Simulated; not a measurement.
# CaTe, r2SCAN: a self-consistent calculation at fixed positions

Program: an electronic-structure code (development build), plane waves with its own PAW datasets. The cell is strained, with displaced atoms. It was generated, and needn't be a real material.

## Input

Lengths are in Å, energies in eV and positions fractional. Keys for the starting density, mixing and convergence are left out.

```yaml
crystal:
  lattice:
    - [0.042138, 3.199503, 3.210341]
    - [3.103434, -0.089246, 3.341725]
    - [2.963506, 3.190959, 0.050682]
  atoms:
    - { symbol: Ca, position: [0.000856, 0.993167, 0.01129] }
    - { symbol: Te, position: [0.527001, 0.53151, 0.416006] }
kpoints:
  mp_grid: { grid: [5, 5, 5], shift: [0.5, 0.0, 0.0] }
magnetization:
  spin_polarized: false
scf:
  occupations: { method: fermi_dirac, width: 0.1445 }
  lower_state_search: "off"
hamiltonian:
  pseudopotentials: { kind: paw }
  xc: r2scan
basis:
  ecutwfc: 500
```

## Result

- Free energy: -8820.0953 eV per cell, -4410.0477 eV per atom (its zero depends on the PAW datasets)
- Energy extrapolated to zero smearing: -8820.0953 eV per cell
- Valence electrons: 26
- k-points at the start of the run: 63
- Spin: not polarised

Electrons near each atom are the smooth valence density's integral over a sphere (radii in Å: Ca 1.40, Te 1.40). The spheres may overlap, only waves up to 11 Å⁻¹ are summed, and the values aren't ionic charges.

| Atom | Electrons |
|---|---|
| Ca 1 | 8.42 |
| Te 2 | 14.30 |

Long-wave Fourier components of the smooth valence density, as the integral over the cell of the density times exp(-iG·r), in electrons:

| h k l | d, Å | Re | Im |
|---|---|---|---|
| 0 1 0 | 3.791 | -4.54 | 2.53 |
| 1 1 1 | 3.653 | -4.47 | -1.99 |
| 1 0 0 | 3.587 | -4.38 | 1.81 |
| 0 0 1 | 3.567 | -3.04 | -5.96 |
| 1 1 0 | 3.246 | 15.4 | -3.41 |
| 1 0 1 | 3.238 | 15.4 | 3.08 |
| 0 1 1 | 3.008 | 14.5 | 2.91 |
| 0 1 -1 | 2.320 | 9.72 | -4.26 |
| 1 2 1 | 2.272 | 11.2 | -0.21 |
| 2 1 1 | 2.266 | 11.2 | -0.23 |
| 1 -1 0 | 2.238 | 11.0 | -0.02 |
| 1 1 2 | 2.171 | 9.09 | 3.76 |
| 1 0 -1 | 2.145 | 8.93 | -3.91 |
| 1 2 0 | 1.995 | -1.36 | 3.44 |

This state isn't known to be the ground state.
